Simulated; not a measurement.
# C4OAlNH8, a composed functional: a self-consistent calculation at fixed positions

Program: an electronic-structure code (development build), plane waves with its own PAW datasets. The system is an isolated atom, molecule or cluster in a periodic box.

## Input

Lengths are in Å, energies in eV and positions fractional. Keys for the starting density, mixing and convergence are left out.

```yaml
crystal:
  lattice:
    - [16.508511, 0.0, 0.0]
    - [0.0, 16.039973, 0.0]
    - [0.0, 0.0, 17.251663]
  atoms:
    - { symbol: C, position: [0.545776207, 0.401563437, 0.471102391] }
    - { symbol: O, position: [0.496973421, 0.423902861, 0.532213117] }
    - { symbol: Al, position: [0.552269906, 0.504532966, 0.587720568] }
    - { symbol: C, position: [0.601953802, 0.585483655, 0.640732501] }
    - { symbol: "N", position: [0.538534667, 0.431888116, 0.403795143] }
    - { symbol: C, position: [0.474010407, 0.48935573, 0.385464872] }
    - { symbol: C, position: [0.393771343, 0.447049706, 0.38663451] }
    - { symbol: H, position: [0.59758822, 0.353616973, 0.479753505] }
    - { symbol: H, position: [0.656419242, 0.565177942, 0.671219708] }
    - { symbol: H, position: [0.583714304, 0.646383027, 0.636624431] }
    - { symbol: H, position: [0.472386361, 0.540672463, 0.427390533] }
    - { symbol: H, position: [0.485498526, 0.518729087, 0.330169942] }
    - { symbol: H, position: [0.392974595, 0.401351683, 0.431192018] }
    - { symbol: H, position: [0.343580758, 0.491836344, 0.393447467] }
    - { symbol: H, position: [0.38477586, 0.416399394, 0.328780292] }
kpoints:
  mp_grid: { grid: [1, 1, 1], shift: [0.0, 0.0, 0.0] }
magnetization:
  spin_polarized: false
scf:
  occupations: { method: fermi_dirac }
  lower_state_search: "off"
hamiltonian:
  pseudopotentials: { kind: paw }
  xc: { exchange: slater, correlation: lyp }
basis:
  ecutwfc: 420
```

## Result

- Free energy: -2482.9020 eV per cell, -165.5268 eV per atom (its zero depends on the PAW datasets)
- Energy extrapolated to zero smearing: -2482.9013 eV per cell
- Valence electrons: 38
- k-points at the start of the run: 1
- Spin: not polarised

Electrons near each atom are the smooth valence density's integral over a sphere (radii in Å: C 1.06, O 0.95, Al 1.40, N 1.02, H 0.66). The spheres may overlap, only waves up to 11 Å⁻¹ are summed, and the values aren't ionic charges.

| Atom | Electrons |
|---|---|
| C 1 | 5.04 |
| O 2 | 5.81 |
| Al 3 | 2.55 |
| C 4 | 4.20 |
| N 5 | 5.43 |
| C 6 | 4.80 |
| C 7 | 4.65 |
| H 8 | 0.77 |
| H 9 | 0.82 |
| H 10 | 0.91 |
| H 11 | 0.86 |
| H 12 | 0.88 |
| H 13 | 0.89 |
| H 14 | 0.84 |
| H 15 | 0.82 |

Long-wave Fourier components of the smooth valence density, as its integral over the cell times exp(-iG·r), in electrons:

| h k l | d, Å | Re | Im |
|---|---|---|---|
| 0 0 1 | 17.252 | -30.1 | -4.69 |
| 1 0 0 | 16.509 | -33.5 | 1.98 |
| 0 1 0 | 16.040 | -33.4 | -6.81 |
| 1 0 1 | 11.927 | 21.1 | 3.07 |
| 1 0 -1 | 11.927 | 32.6 | -5.95 |
| 0 1 1 | 11.747 | 21.2 | 11.7 |
| 0 1 -1 | 11.747 | 31.6 | 2.09 |
| 1 1 0 | 11.504 | 27.4 | 5.45 |
| 1 -1 0 | 11.504 | 31.5 | -7.75 |
| 1 1 1 | 9.571 | -13.3 | -11.4 |
| 1 1 -1 | 9.571 | -31.9 | -0.16 |
| 1 -1 1 | 9.571 | -23.6 | 3.87 |
| 1 -1 -1 | 9.571 | -25.4 | 10.8 |
| 0 0 2 | 8.626 | 12.3 | 7.70 |

This state isn't known to be the ground state.
